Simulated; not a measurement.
# ThTe, HSE06: a self-consistent calculation at fixed positions

Program: an electronic-structure code (development build), plane waves with its own PAW datasets. The cell is strained, with displaced atoms. It was generated, and needn't be a real material.

## Input

Lengths are in Å, energies in eV and positions fractional. Keys for the starting density, mixing and convergence are left out.

```yaml
crystal:
  lattice:
    - [3.794992, -0.009838, 0.001695]
    - [-0.009838, 3.798232, -0.013926]
    - [0.001695, -0.013926, 3.784581]
  atoms:
    - { symbol: Th, position: [0.99721, 0.968556, 0.980596] }
    - { symbol: Te, position: [0.502092, 0.581502, 0.476906] }
kpoints:
  mp_grid: { grid: [3, 3, 3], shift: [0, 0, 0] }
magnetization:
  spin_polarized: false
scf:
  occupations: { method: fermi_dirac }
hamiltonian:
  pseudopotentials: { kind: paw }
  xc: hse06
basis:
  ecutwfc: 420
```

## Result

The hybrid ran on the mesh above. Its free energy and density were then corrected to a 5×5×5 mesh, by adding the change that a PBE run showed between the two meshes.

- Free energy: -20222.2822 eV per cell, -10111.1411 eV per atom (its zero depends on the PAW datasets)
- Valence electrons: 28
- k-points at the start of the run: 14
- Spin: not polarised

Electrons near each atom are the smooth valence density's integral over a sphere (radii in Å: Th 1.40, Te 1.40). The spheres may overlap, only waves up to 11 Å⁻¹ are summed, and the values aren't ionic charges.

| Atom | Electrons |
|---|---|
| Th 1 | 8.59 |
| Te 2 | 14.36 |

Long-wave Fourier components of the smooth valence density, as its integral over the cell times exp(-iG·r), in electrons:

| h k l | d, Å | Re | Im |
|---|---|---|---|
| 0 1 0 | 3.798 | -4.28 | 6.70 |
| 1 0 0 | 3.795 | -5.55 | 0.25 |
| 0 0 1 | 3.784 | -5.52 | -0.94 |
| 1 -1 0 | 2.692 | 10.3 | 3.55 |
| 0 1 -1 | 2.691 | 9.55 | -4.96 |
| 1 0 1 | 2.681 | 11.2 | 1.51 |
| 1 0 -1 | 2.679 | 11.2 | -1.63 |
| 1 1 0 | 2.678 | 10.1 | -3.63 |
| 0 1 1 | 2.671 | 10.5 | -2.14 |
| 1 -1 1 | 2.199 | -3.93 | -4.09 |
| 1 1 -1 | 2.191 | -3.82 | 4.25 |
| 1 -1 -1 | 2.187 | -4.90 | -2.70 |
| 1 1 1 | 2.181 | -4.85 | 2.90 |
| 0 2 0 | 1.899 | 3.59 | -4.35 |

This state isn't known to be the ground state.
